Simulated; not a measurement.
# O8K4H2, r2SCAN: a self-consistent calculation at fixed positions

Program: an electronic-structure code (development build), plane waves with its own PAW datasets. The cell is a known structure type with other elements put in, at an estimated volume. It was generated, and needn't be a real material.

## Input

Lengths are in Å, energies in eV and positions fractional. Keys for the starting density, mixing and convergence are left out.

```yaml
crystal:
  lattice:
    - [0.0, 5.872377, 0.0]
    - [5.998981, -2.936188, 0.0]
    - [3.196189, 0.0, -6.605756]
  atoms:
    - { symbol: O, position: [0.084, 0.168, 0.649] }
    - { symbol: O, position: [0.916, 0.832, 0.351] }
    - { symbol: K, position: [0.517, 0.034, 0.757] }
    - { symbol: K, position: [0.483, 0.966, 0.243] }
    - { symbol: O, position: [0.38, 0.282, 0.926] }
    - { symbol: O, position: [0.098, 0.718, 0.074] }
    - { symbol: O, position: [0.62, 0.718, 0.074] }
    - { symbol: O, position: [0.902, 0.282, 0.926] }
    - { symbol: O, position: [0.336, 0.672, 0.623] }
    - { symbol: O, position: [0.664, 0.328, 0.377] }
    - { symbol: H, position: [0.175, 0.35, 0.773] }
    - { symbol: H, position: [0.825, 0.65, 0.227] }
    - { symbol: K, position: [0.846, 0.692, 0.738] }
    - { symbol: K, position: [0.154, 0.308, 0.262] }
kpoints:
  mp_grid: { grid: [4, 4, 3], shift: [0.0, 0.0, 0.5] }
magnetization:
  spin_polarized: false
scf:
  occupations: { method: gaussian, width: 0.0126 }
  lower_state_search: "off"
hamiltonian:
  pseudopotentials: { kind: paw }
  xc: r2scan
basis:
  ecutwfc: 500
```

## Result

- Free energy: -10721.5850 eV per cell, -765.8275 eV per atom (its zero depends on the PAW datasets)
- Energy extrapolated to zero smearing: -10721.5825 eV per cell
- Valence electrons: 86
- k-points at the start of the run: 17
- Spin: not polarised

Electrons near each atom are the smooth valence density's integral over a sphere (radii in Å: O 0.95, K 1.40, H 0.66). The spheres may overlap, only waves up to 11 Å⁻¹ are summed, and the values aren't ionic charges.

| Atom | Electrons |
|---|---|
| O 1 | 5.27 |
| O 2 | 5.27 |
| K 3 | 7.87 |
| K 4 | 7.87 |
| O 5 | 5.24 |
| O 6 | 5.24 |
| O 7 | 5.24 |
| O 8 | 5.24 |
| O 9 | 5.26 |
| O 10 | 5.26 |
| H 11 | 0.37 |
| H 12 | 0.37 |
| K 13 | 7.87 |
| K 14 | 7.87 |

Long-wave Fourier components of the smooth valence density, as its integral over the cell times exp(-iG·r), in electrons:

| h k l | d, Å | Re | Im |
|---|---|---|---|
| 0 0 1 | 6.606 | 5.20 | 0.00 |
| 0 1 1 | 5.522 | -1.07 | 0.00 |
| 0 1 0 | 5.400 | 3.85 | 0.00 |
| 1 0 0 | 5.159 | -0.57 | 0.00 |
| 1 -1 0 | 5.159 | -0.57 | 0.00 |
| 1 0 1 | 4.551 | -1.84 | 0.00 |
| 1 -1 -1 | 4.551 | -1.84 | 0.00 |
| 1 -1 1 | 3.709 | -1.84 | 0.00 |
| 1 0 -1 | 3.709 | -1.84 | 0.00 |
| 0 1 2 | 3.601 | 7.19 | 0.00 |
| 0 1 -1 | 3.500 | -3.94 | 0.00 |
| 0 0 2 | 3.303 | -14.2 | 0.00 |
| 1 -2 -1 | 3.289 | -5.49 | 0.00 |
| 1 1 1 | 3.289 | -5.49 | 0.00 |

This state isn't known to be the ground state.
